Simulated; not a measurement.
# Sn4Ni4La2, r2SCAN: a self-consistent calculation at fixed positions

Program: an electronic-structure code (development build), plane waves with its own PAW datasets. The cell is a known structure type with other elements put in, then strained and with its atoms displaced. It was generated, and needn't be a real material.

## Input

Lengths are in Å, energies in eV and positions fractional. Keys for the starting density, mixing and convergence are left out.

```yaml
crystal:
  lattice:
    - [4.466633, -0.004263, 0.06463]
    - [-0.004263, 4.309555, 0.211683]
    - [0.15215, 0.498338, 10.184191]
  atoms:
    - { symbol: Sn, position: [0.98637, 0.484682, 0.894995] }
    - { symbol: Sn, position: [0.490456, 0.967761, 0.140133] }
    - { symbol: Ni, position: [0.982194, 0.543839, 0.629635] }
    - { symbol: Ni, position: [0.538249, 0.99285, 0.380914] }
    - { symbol: La, position: [0.037216, 0.549995, 0.211146] }
    - { symbol: La, position: [0.438809, 0.009424, 0.763853] }
    - { symbol: Sn, position: [0.954397, 0.018278, 0.503105] }
    - { symbol: Sn, position: [0.483681, 0.553196, 0.501967] }
    - { symbol: Ni, position: [0.00962, 0.045207, 0.977402] }
    - { symbol: Ni, position: [0.520951, 0.489066, 0.99477] }
kpoints:
  mp_grid: { grid: [4, 4, 2], shift: [0.0, 0.5, 0.5] }
magnetization:
  spin_polarized: false
scf:
  occupations: { method: fermi_dirac }
  lower_state_search: "off"
hamiltonian:
  pseudopotentials: { kind: paw }
  xc: r2scan
basis:
  ecutwfc: 500
```

## Result

- Free energy: -60066.1044 eV per cell, -6006.6104 eV per atom (its zero depends on the PAW datasets)
- Energy extrapolated to zero smearing: -60066.0120 eV per cell
- Valence electrons: 150
- k-points at the start of the run: 16
- Spin: not polarised

Electrons near each atom are the smooth valence density's integral over a sphere (radii in Å: Sn 1.40, Ni 1.38, La 1.40). The spheres may overlap, only waves up to 11 Å⁻¹ are summed, and the values aren't ionic charges.

| Atom | Electrons |
|---|---|
| Sn 1 | 13.04 |
| Sn 2 | 12.58 |
| Ni 3 | 17.87 |
| Ni 4 | 18.16 |
| La 5 | 8.30 |
| La 6 | 8.19 |
| Sn 7 | 12.57 |
| Sn 8 | 12.62 |
| Ni 9 | 18.23 |
| Ni 10 | 17.87 |

Long-wave Fourier components of the smooth valence density, as the integral over the cell of the density times exp(-iG·r), in electrons:

| h k l | d, Å | Re | Im |
|---|---|---|---|
| 0 0 1 | 10.144 | 5.71 | 2.47 |
| 0 0 2 | 5.072 | 41.4 | 2.52 |
| 1 0 0 | 4.465 | 0.38 | 4.79 |
| 0 1 0 | 4.294 | 0.65 | 4.46 |
| 1 0 1 | 4.132 | 4.50 | 21.0 |
| 0 1 1 | 4.101 | -2.42 | -31.9 |
| 1 0 -1 | 4.043 | 2.08 | -30.7 |
| 0 1 -1 | 3.822 | -6.92 | 12.0 |
| 0 1 2 | 3.448 | 4.60 | 12.0 |
| 1 0 2 | 3.402 | -1.61 | -4.83 |
| 0 0 3 | 3.381 | 13.6 | 9.15 |
| 1 0 -2 | 3.303 | 4.59 | 16.5 |
| 0 1 -2 | 3.130 | -10.6 | -21.0 |
| 1 -1 0 | 3.102 | -8.23 | 5.04 |

This state isn't known to be the ground state. Spin polarisation was switched off, and a magnetic state may lie much lower.
